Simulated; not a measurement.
# Cs2YCl6Ru, a composed functional: a self-consistent calculation at fixed positions

Program: an electronic-structure code (development build), plane waves with its own PAW datasets. The cell is a known structure type with other elements put in, at an estimated volume. It was generated, and needn't be a real material.

## Input

Lengths are in Å, energies in eV and positions fractional. Keys for the starting density, mixing and convergence are left out.

```yaml
crystal:
  lattice:
    - [0.0, 5.374318, 5.374318]
    - [5.374318, 0.0, 5.374318]
    - [5.374318, 5.374318, 0.0]
  atoms:
    - { symbol: Cs, position: [0.25, 0.25, 0.25] }
    - { symbol: Cs, position: [0.75, 0.75, 0.75] }
    - { symbol: "Y", position: [0.0, 0.0, 0.0] }
    - { symbol: Cl, position: [0.7561, 0.2439, 0.2439] }
    - { symbol: Cl, position: [0.2439, 0.7561, 0.2439] }
    - { symbol: Cl, position: [0.2439, 0.7561, 0.7561] }
    - { symbol: Cl, position: [0.7561, 0.2439, 0.7561] }
    - { symbol: Cl, position: [0.2439, 0.2439, 0.7561] }
    - { symbol: Cl, position: [0.7561, 0.7561, 0.2439] }
    - { symbol: Ru, position: [0.5, 0.5, 0.5] }
kpoints:
  mp_grid: { grid: [3, 3, 3], shift: [0.0, 0.0, 0.0] }
magnetization:
  spin_polarized: false
scf:
  occupations: { method: methfessel_paxton, width: 0.1652 }
  lower_state_search: "off"
hamiltonian:
  pseudopotentials: { kind: paw }
  xc: { exchange: r2scan, correlation: pbe }
basis:
  ecutwfc: 500
```

## Result

- Free energy: -27640.0135 eV per cell, -2764.0013 eV per atom (its zero depends on the PAW datasets)
- Energy extrapolated to zero smearing: -27640.0109 eV per cell
- Valence electrons: 87
- k-points at the start of the run: 4
- Spin: not polarised

Electrons near each atom are the smooth valence density's integral over a sphere (radii in Å: Cs 1.40, Y 1.40, Cl 1.28, Ru 1.40). The spheres may overlap, only waves up to 11 Å⁻¹ are summed, and the values aren't ionic charges.

| Atom | Electrons |
|---|---|
| Cs 1 | 6.68 |
| Cs 2 | 6.68 |
| Y 3 | 8.80 |
| Cl 4 | 6.27 |
| Cl 5 | 6.27 |
| Cl 6 | 6.27 |
| Cl 7 | 6.27 |
| Cl 8 | 6.27 |
| Cl 9 | 6.27 |
| Ru 10 | 14.59 |

Long-wave Fourier components of the smooth valence density, as its integral over the cell times exp(-iG·r), in electrons:

| h k l | d, Å | Re | Im |
|---|---|---|---|
| 0 0 1 | 6.206 | -3.91 | 0.00 |
| 0 1 0 | 6.206 | -3.91 | 0.00 |
| 1 0 0 | 6.206 | -3.91 | 0.00 |
| 1 1 1 | 6.206 | -3.91 | 0.00 |
| 0 1 1 | 5.374 | 20.9 | 0.00 |
| 1 0 1 | 5.374 | 20.9 | 0.00 |
| 1 1 0 | 5.374 | 20.9 | 0.00 |
| 1 2 1 | 3.800 | 17.5 | 0.00 |
| 2 1 1 | 3.800 | 17.5 | 0.00 |
| 0 1 -1 | 3.800 | 17.5 | 0.00 |
| 1 0 -1 | 3.800 | 17.5 | 0.00 |
| 1 1 2 | 3.800 | 17.5 | 0.00 |
| 1 -1 0 | 3.800 | 17.5 | 0.00 |
| 0 1 2 | 3.241 | -5.01 | 0.00 |

This state isn't known to be the ground state.
